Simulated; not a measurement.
# P2Sn4N6, LDA: a self-consistent calculation at fixed positions

Program: an electronic-structure code (development build), plane waves with its own PAW datasets. The cell is a known structure type with other elements put in, at an estimated volume. It was generated, and needn't be a real material.

## Input

Lengths are in Å, energies in eV and positions fractional. Keys for the starting density, mixing and convergence are left out.

```yaml
crystal:
  lattice:
    - [5.287233, 3.052932, 0.0]
    - [5.287233, -3.052932, 0.0]
    - [0.0, 0.0, -5.139327]
  atoms:
    - { symbol: P, position: [0.366, 0.634, 0.0] }
    - { symbol: P, position: [0.634, 0.366, 0.5] }
    - { symbol: Sn, position: [0.986, 0.348, 0.062] }
    - { symbol: Sn, position: [0.014, 0.652, 0.562] }
    - { symbol: Sn, position: [0.652, 0.014, 0.062] }
    - { symbol: Sn, position: [0.348, 0.986, 0.562] }
    - { symbol: "N", position: [0.324, 0.676, 0.616] }
    - { symbol: "N", position: [0.676, 0.324, 0.116] }
    - { symbol: "N", position: [0.903, 0.397, 0.594] }
    - { symbol: "N", position: [0.097, 0.603, 0.094] }
    - { symbol: "N", position: [0.603, 0.097, 0.594] }
    - { symbol: "N", position: [0.397, 0.903, 0.094] }
kpoints:
  mp_grid: { grid: [4, 4, 4], shift: [0.0, 0.0, 0.0] }
magnetization:
  spin_polarized: false
scf:
  occupations: { method: fermi_dirac }
  lower_state_search: "off"
hamiltonian:
  pseudopotentials: { kind: paw }
  xc: lda
basis:
  ecutwfc: 420
```

## Result

- Free energy: -27202.4408 eV per cell, -2266.8701 eV per atom (its zero depends on the PAW datasets)
- Energy extrapolated to zero smearing: -27202.3270 eV per cell
- Valence electrons: 96
- k-points at the start of the run: 21
- Spin: not polarised

Electrons near each atom are the smooth valence density's integral over a sphere (radii in Å: P 1.39, Sn 1.40, N 1.02). The spheres may overlap, only waves up to 11 Å⁻¹ are summed, and the values aren't ionic charges.

| Atom | Electrons |
|---|---|
| P 1 | 5.42 |
| P 2 | 5.42 |
| Sn 3 | 12.63 |
| Sn 4 | 12.63 |
| Sn 5 | 12.63 |
| Sn 6 | 12.63 |
| N 7 | 5.02 |
| N 8 | 5.02 |
| N 9 | 4.89 |
| N 10 | 4.89 |
| N 11 | 4.89 |
| N 12 | 4.89 |

Long-wave Fourier components of the smooth valence density, as its integral over the cell times exp(-iG·r), in electrons:

| h k l | d, Å | Re | Im |
|---|---|---|---|
| 0 1 0 | 5.288 | 1.25 | 0.00 |
| 1 0 0 | 5.288 | 1.25 | 0.00 |
| 1 1 0 | 5.287 | -12.7 | 0.00 |
| 0 1 1 | 3.685 | -5.97 | -9.84 |
| 0 1 -1 | 3.685 | 5.97 | -9.84 |
| 1 0 1 | 3.685 | 5.97 | 9.84 |
| 1 0 -1 | 3.685 | -5.97 | 9.84 |
| 1 -1 0 | 3.053 | -39.4 | 0.00 |
| 1 2 0 | 3.053 | -19.6 | 0.00 |
| 2 1 0 | 3.053 | -19.6 | 0.00 |
| 0 2 0 | 2.644 | 9.20 | 0.00 |
| 2 0 0 | 2.644 | 9.20 | 0.00 |
| 2 2 0 | 2.644 | -15.8 | 0.00 |
| 1 -1 1 | 2.625 | 4.95 | 18.7 |

This state isn't known to be the ground state.
